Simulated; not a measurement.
# Sb8Se6, r2SCAN: a self-consistent calculation at fixed positions

Program: an electronic-structure code (development build), plane waves with its own PAW datasets. The cell is disordered. It was generated, and needn't be a real material.

## Input

Lengths are in Å, energies in eV and positions fractional. Keys for the starting density, mixing and convergence are left out.

```yaml
crystal:
  lattice:
    - [4.992993, -1.521347, 0.401066]
    - [1.747789, 8.707956, -0.281058]
    - [-0.769877, -0.228588, 8.361311]
  atoms:
    - { symbol: Sb, position: [0.292223, 0.294, 0.648821] }
    - { symbol: Sb, position: [0.111462, 0.02781, 0.402037] }
    - { symbol: Sb, position: [0.514704, 0.626951, 0.395083] }
    - { symbol: Sb, position: [0.924038, 0.407888, 0.907487] }
    - { symbol: Sb, position: [0.962718, 0.806267, 0.930147] }
    - { symbol: Sb, position: [0.061673, 0.73383, 0.581632] }
    - { symbol: Sb, position: [0.607166, 0.916646, 0.204866] }
    - { symbol: Sb, position: [0.438594, 0.508254, 0.054794] }
    - { symbol: Se, position: [0.920893, 0.415388, 0.427813] }
    - { symbol: Se, position: [0.0171, 0.666225, 0.228948] }
    - { symbol: Se, position: [0.050255, 0.125831, 0.067827] }
    - { symbol: Se, position: [0.587583, 0.115313, 0.86971] }
    - { symbol: Se, position: [0.586673, 0.594484, 0.732087] }
    - { symbol: Se, position: [0.504456, 0.243735, 0.251114] }
kpoints:
  mp_grid: { grid: [4, 2, 2], shift: [0.5, 0.0, 0.0] }
magnetization:
  spin_polarized: false
scf:
  occupations: { method: fermi_dirac }
  lower_state_search: "off"
hamiltonian:
  pseudopotentials: { kind: paw }
  xc: r2scan
total_charge: 1
basis:
  ecutwfc: 500
```

## Result

- Free energy: -84865.6791 eV per cell, -6061.8342 eV per atom (its zero depends on the PAW datasets)
- Energy extrapolated to zero smearing: -84865.5338 eV per cell
- Valence electrons: 215
- k-points at the start of the run: 8
- Spin: not polarised

Electrons near each atom are the smooth valence density's integral over a sphere (radii in Å: Sb 1.40, Se 1.40). The spheres may overlap, only waves up to 11 Å⁻¹ are summed, and the values aren't ionic charges.

| Atom | Electrons |
|---|---|
| Sb 1 | 12.82 |
| Sb 2 | 12.87 |
| Sb 3 | 12.93 |
| Sb 4 | 12.89 |
| Sb 5 | 12.86 |
| Sb 6 | 12.92 |
| Sb 7 | 12.86 |
| Sb 8 | 12.93 |
| Se 9 | 14.79 |
| Se 10 | 14.90 |
| Se 11 | 14.77 |
| Se 12 | 14.72 |
| Se 13 | 14.91 |
| Se 14 | 14.75 |

Long-wave Fourier components of the smooth valence density, as its integral over the cell times exp(-iG·r), in electrons:

| h k l | d, Å | Re | Im |
|---|---|---|---|
| 0 1 0 | 8.816 | -20.4 | -1.11 |
| 0 0 1 | 8.375 | 9.13 | -19.9 |
| 0 1 -1 | 6.319 | 11.5 | 1.51 |
| 0 1 1 | 5.851 | 16.6 | -21.6 |
| 1 0 0 | 5.209 | 8.69 | 4.05 |
| 1 -1 0 | 4.695 | 16.0 | -20.4 |
| 1 0 -1 | 4.445 | -0.06 | 17.0 |
| 0 2 0 | 4.408 | -4.32 | -24.4 |
| 1 0 1 | 4.402 | -6.30 | 11.8 |
| 1 1 0 | 4.300 | -1.59 | 8.67 |
| 0 0 2 | 4.187 | -2.85 | 14.0 |
| 1 -1 1 | 4.151 | 0.11 | 14.7 |
| 1 -1 -1 | 4.042 | -1.72 | 3.57 |
| 0 2 -1 | 4.030 | 11.8 | 1.99 |

This state isn't known to be the ground state.
